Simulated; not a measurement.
# S2Ta, PBE: a self-consistent calculation at fixed positions

Program: an electronic-structure code (development build), plane waves with its own PAW datasets. The cell matches entry 1538041 of the Crystallography Open Database, at 1.017 times its volume per atom.

## Input

Lengths are in Å, energies in eV and positions fractional. Keys for the starting density, mixing and convergence are left out.

```yaml
crystal:
  lattice:
    - [0.871062, -3.23055, 0.0]
    - [0.871062, -1.497839, -2.862328]
    - [6.426163, 0.0, 0.0]
  atoms:
    - { symbol: S, position: [0.75, 0.75, 0.75] }
    - { symbol: S, position: [0.25, 0.25, 0.25] }
    - { symbol: Ta, position: [0.0, 0.0, 0.0] }
kpoints:
  mp_grid: { grid: [6, 6, 3], shift: [0.0, 0.0, 0.0] }
magnetization:
  spin_polarized: false
scf:
  occupations: { method: fermi_dirac }
  lower_state_search: "off"
hamiltonian:
  pseudopotentials: { kind: paw }
  xc: pbe
basis:
  ecutwfc: 420
```

## Result

- Free energy: -11739.4597 eV per cell, -3913.1532 eV per atom (its zero depends on the PAW datasets)
- Energy extrapolated to zero smearing: -11739.4260 eV per cell
- Valence electrons: 25
- k-points at the start of the run: 34
- Spin: not polarised

Electrons near each atom are the smooth valence density's integral over a sphere (radii in Å: S 1.32, Ta 1.40). The spheres may overlap, only waves up to 11 Å⁻¹ are summed, and the values aren't ionic charges.

| Atom | Electrons |
|---|---|
| S 1 | 5.48 |
| S 2 | 5.48 |
| Ta 3 | 11.33 |

Long-wave Fourier components of the smooth valence density, as its integral over the cell times exp(-iG·r), in electrons:

| h k l | d, Å | Re | Im |
|---|---|---|---|
| 0 0 1 | 6.129 | 10.7 | 0.00 |
| 0 0 2 | 3.064 | 1.21 | 0.00 |
| 0 1 0 | 2.862 | 6.16 | 0.00 |
| 1 1 1 | 2.862 | 6.16 | 0.00 |
| 1 0 0 | 2.862 | 6.16 | 0.00 |
| 0 1 1 | 2.764 | 1.38 | 0.00 |
| 1 0 1 | 2.764 | 1.38 | 0.00 |
| 1 1 0 | 2.764 | 1.38 | 0.00 |
| 0 1 -1 | 2.451 | 8.33 | 0.00 |
| 1 0 -1 | 2.451 | 8.33 | 0.00 |
| 1 1 2 | 2.451 | 8.33 | 0.00 |
| 1 1 -1 | 2.276 | 4.28 | 0.00 |
| 0 1 2 | 2.276 | 4.28 | 0.00 |
| 1 0 2 | 2.276 | 4.28 | 0.00 |

This state isn't known to be the ground state.
